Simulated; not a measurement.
# PtRb2Br6, PBEsol: a self-consistent calculation at fixed positions

Program: an electronic-structure code (development build), plane waves with its own PAW datasets. The cell is a known structure type with other elements put in, then strained and with its atoms displaced. It was generated, and needn't be a real material.

## Input

Lengths are in Å, energies in eV and positions fractional. Keys for the starting density, mixing and convergence are left out.

```yaml
crystal:
  lattice:
    - [0.013858, 5.022737, 5.0705]
    - [5.156796, 0.030707, 5.053651]
    - [5.145647, 4.994739, 0.041856]
  atoms:
    - { symbol: Pt, position: [0.0074, 0.992921, 0.000734] }
    - { symbol: Rb, position: [0.246186, 0.247083, 0.255229] }
    - { symbol: Rb, position: [0.743099, 0.749406, 0.757426] }
    - { symbol: Br, position: [0.755092, 0.248717, 0.247414] }
    - { symbol: Br, position: [0.262965, 0.746519, 0.246189] }
    - { symbol: Br, position: [0.250446, 0.753232, 0.746142] }
    - { symbol: Br, position: [0.750759, 0.256726, 0.74061] }
    - { symbol: Br, position: [0.25641, 0.247519, 0.743647] }
    - { symbol: Br, position: [0.751249, 0.758442, 0.249108] }
kpoints:
  mp_grid: { grid: [3, 3, 3], shift: [0.0, 0.5, 0.0] }
magnetization:
  spin_polarized: false
scf:
  occupations: { method: methfessel_paxton, width: 0.2732 }
  lower_state_search: "off"
hamiltonian:
  pseudopotentials: { kind: paw }
  xc: pbesol
basis:
  ecutwfc: 420
```

## Result

- Free energy: -35245.5333 eV per cell, -3916.1704 eV per atom (its zero depends on the PAW datasets)
- Energy extrapolated to zero smearing: -35245.5373 eV per cell
- Valence electrons: 78
- k-points at the start of the run: 14
- Spin: not polarised

Electrons near each atom are the smooth valence density's integral over a sphere (radii in Å: Pt 1.40, Rb 1.40, Br 1.40). The spheres may overlap, only waves up to 11 Å⁻¹ are summed, and the values aren't ionic charges.

| Atom | Electrons |
|---|---|
| Pt 1 | 16.90 |
| Rb 2 | 7.45 |
| Rb 3 | 7.45 |
| Br 4 | 6.03 |
| Br 5 | 6.06 |
| Br 6 | 6.05 |
| Br 7 | 6.03 |
| Br 8 | 6.06 |
| Br 9 | 6.09 |

Long-wave Fourier components of the smooth valence density, as its integral over the cell times exp(-iG·r), in electrons:

| h k l | d, Å | Re | Im |
|---|---|---|---|
| 1 1 1 | 5.875 | 15.5 | -0.11 |
| 1 0 0 | 5.854 | 14.9 | -0.69 |
| 0 1 0 | 5.826 | 15.8 | 0.65 |
| 0 0 1 | 5.809 | 15.1 | -0.07 |
| 0 1 1 | 5.144 | 11.9 | 1.19 |
| 1 1 0 | 5.041 | 11.8 | -0.96 |
| 1 0 1 | 4.993 | 11.7 | -0.64 |
| 1 2 1 | 3.609 | 14.8 | 0.84 |
| 1 0 -1 | 3.592 | 14.7 | 0.25 |
| 1 1 2 | 3.584 | 14.8 | -0.83 |
| 1 -1 0 | 3.582 | 14.7 | -0.61 |
| 2 1 1 | 3.568 | 14.7 | 0.33 |
| 0 1 -1 | 3.527 | 14.6 | 1.62 |
| 1 2 2 | 3.096 | 11.7 | 0.35 |

This state isn't known to be the ground state.
